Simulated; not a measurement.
# Se4TiZrCu4H4, r2SCAN: a self-consistent calculation at fixed positions

Program: an electronic-structure code (development build), plane waves with its own PAW datasets. The cell is a stack of two films. It was generated, and needn't be a real material.

## Input

Lengths are in Å, energies in eV and positions fractional. Keys for the starting density, mixing and convergence are left out.

```yaml
crystal:
  lattice:
    - [5.617726, -0.048797, -0.058047]
    - [0.397721, -3.363949, 0.07949]
    - [-0.110234, -0.285337, 11.021765]
  atoms:
    - { symbol: Se, position: [0.33018, 0.494373, 0.490764] }
    - { symbol: Se, position: [0.662538, 0.506912, 0.168466] }
    - { symbol: Ti, position: [0.010983, 0.509154, 0.325746] }
    - { symbol: Se, position: [0.83305, 0.023849, 0.50036] }
    - { symbol: Se, position: [0.191566, 0.975774, 0.164102] }
    - { symbol: Zr, position: [0.526128, 0.982749, 0.339907] }
    - { symbol: Cu, position: [0.148633, 0.002456, 0.745417] }
    - { symbol: Cu, position: [0.362186, 0.390173, 0.899545] }
    - { symbol: Cu, position: [0.602321, 0.277287, 0.711304] }
    - { symbol: Cu, position: [0.822133, 0.664623, 0.87471] }
    - { symbol: H, position: [0.842926, 0.121878, 0.802658] }
    - { symbol: H, position: [0.076592, 0.542069, 0.951105] }
    - { symbol: H, position: [0.319415, 0.412187, 0.769626] }
    - { symbol: H, position: [0.546476, 0.757326, 0.93095] }
kpoints:
  mp_grid: { grid: [3, 5, 2], shift: [0.5, 0.0, 0.0] }
magnetization:
  spin_polarized: false
scf:
  occupations: { method: fermi_dirac, width: 0.0408 }
  lower_state_search: "off"
hamiltonian:
  pseudopotentials: { kind: paw }
  xc: r2scan
basis:
  ecutwfc: 500
```

## Result

- Free energy: -55202.6385 eV per cell, -3943.0456 eV per atom (its zero depends on the PAW datasets)
- Energy extrapolated to zero smearing: -55202.6261 eV per cell
- Valence electrons: 168
- k-points at the start of the run: 16
- Spin: not polarised

Electrons near each atom are the smooth valence density's integral over a sphere (radii in Å: Se 1.40, Ti 1.40, Zr 1.40, Cu 1.40, H 0.66). The spheres may overlap, only waves up to 11 Å⁻¹ are summed, and the values aren't ionic charges.

| Atom | Electrons |
|---|---|
| Se 1 | 15.22 |
| Se 2 | 15.09 |
| Ti 3 | 10.87 |
| Se 4 | 15.17 |
| Se 5 | 15.03 |
| Zr 6 | 10.33 |
| Cu 7 | 18.29 |
| Cu 8 | 18.72 |
| Cu 9 | 18.43 |
| Cu 10 | 18.61 |
| H 11 | 0.70 |
| H 12 | 0.67 |
| H 13 | 0.77 |
| H 14 | 0.67 |

Long-wave Fourier components of the smooth valence density, as its integral over the cell times exp(-iG·r), in electrons:

| h k l | d, Å | Re | Im |
|---|---|---|---|
| 0 0 1 | 11.009 | -1.28 | 15.9 |
| 1 0 0 | 5.572 | -8.48 | -1.80 |
| 0 0 2 | 5.505 | -23.4 | 20.6 |
| 1 0 -1 | 5.025 | -1.25 | 0.11 |
| 1 0 1 | 4.919 | -1.55 | -6.03 |
| 1 0 -2 | 3.969 | -1.77 | -3.28 |
| 1 0 2 | 3.865 | -1.17 | 4.02 |
| 0 0 3 | 3.670 | -38.0 | -3.13 |
| 0 1 0 | 3.357 | -9.20 | -10.5 |
| 0 1 1 | 3.258 | -0.28 | 10.6 |
| 0 1 -1 | 3.166 | -28.9 | 5.91 |
| 1 0 -3 | 3.103 | 0.73 | 2.06 |
| 1 1 0 | 3.052 | 13.9 | 12.8 |
| 1 0 3 | 3.028 | -12.0 | -2.13 |

This state isn't known to be the ground state.
